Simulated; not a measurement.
# Ni5Th, r2SCAN: a self-consistent calculation at fixed positions

Program: an electronic-structure code (development build), plane waves with its own PAW datasets. The cell is strained, with displaced atoms. It was generated, and needn't be a real material.

## Input

Lengths are in Å, energies in eV and positions fractional. Keys for the starting density, mixing and convergence are left out.

```yaml
crystal:
  lattice:
    - [4.995853, 3.6e-05, -0.002702]
    - [-2.497895, 4.328867, -0.001259]
    - [-0.00218, -0.002432, 4.029529]
  atoms:
    - { symbol: Ni, position: [0.355214, 0.670636, 0.985526] }
    - { symbol: Ni, position: [0.664119, 0.340845, 0.997828] }
    - { symbol: Th, position: [0.032166, 0.01265, 0.963417] }
    - { symbol: Ni, position: [0.504886, 0.009753, 0.479286] }
    - { symbol: Ni, position: [0.493294, 0.491246, 0.497511] }
    - { symbol: Ni, position: [0.986295, 0.476707, 0.495642] }
kpoints:
  mp_grid: { grid: [4, 4, 5], shift: [0.0, 0.0, 0.0] }
magnetization:
  spin_polarized: false
scf:
  occupations: { method: gaussian, width: 0.0116 }
  lower_state_search: "off"
hamiltonian:
  pseudopotentials: { kind: paw }
  xc: r2scan
basis:
  ecutwfc: 500
```

## Result

- Free energy: -42472.8354 eV per cell, -7078.8059 eV per atom (its zero depends on the PAW datasets)
- Energy extrapolated to zero smearing: -42472.8349 eV per cell
- Valence electrons: 102
- k-points at the start of the run: 42
- Spin: not polarised

Electrons near each atom are the smooth valence density's integral over a sphere (radii in Å: Ni 1.38, Th 1.40). The spheres may overlap, only waves up to 11 Å⁻¹ are summed, and the values aren't ionic charges.

| Atom | Electrons |
|---|---|
| Ni 1 | 17.88 |
| Ni 2 | 17.95 |
| Th 3 | 8.55 |
| Ni 4 | 17.90 |
| Ni 5 | 17.94 |
| Ni 6 | 17.87 |

Long-wave Fourier components of the smooth valence density, as the integral over the cell of the density times exp(-iG·r), in electrons:

| h k l | d, Å | Re | Im |
|---|---|---|---|
| 0 1 0 | 4.329 | -24.8 | -4.07 |
| 1 0 0 | 4.327 | -26.8 | 0.86 |
| 1 -1 0 | 4.327 | -22.2 | -0.24 |
| 0 0 1 | 4.029 | -9.18 | 0.38 |
| 0 1 -1 | 2.951 | 4.34 | 4.74 |
| 1 0 -1 | 2.951 | 0.65 | -2.33 |
| 1 -1 -1 | 2.949 | 6.45 | -2.62 |
| 1 -1 1 | 2.948 | 4.65 | 1.74 |
| 0 1 1 | 2.948 | 2.27 | 2.68 |
| 1 0 1 | 2.947 | 2.77 | 0.82 |
| 1 1 0 | 2.499 | 14.7 | -3.55 |
| 1 -2 0 | 2.499 | 14.4 | -2.64 |
| 2 -1 0 | 2.498 | 14.1 | -3.50 |
| 0 2 0 | 2.164 | 23.5 | 3.61 |

This state isn't known to be the ground state. Spin polarisation was switched off, and a magnetic state may lie much lower.
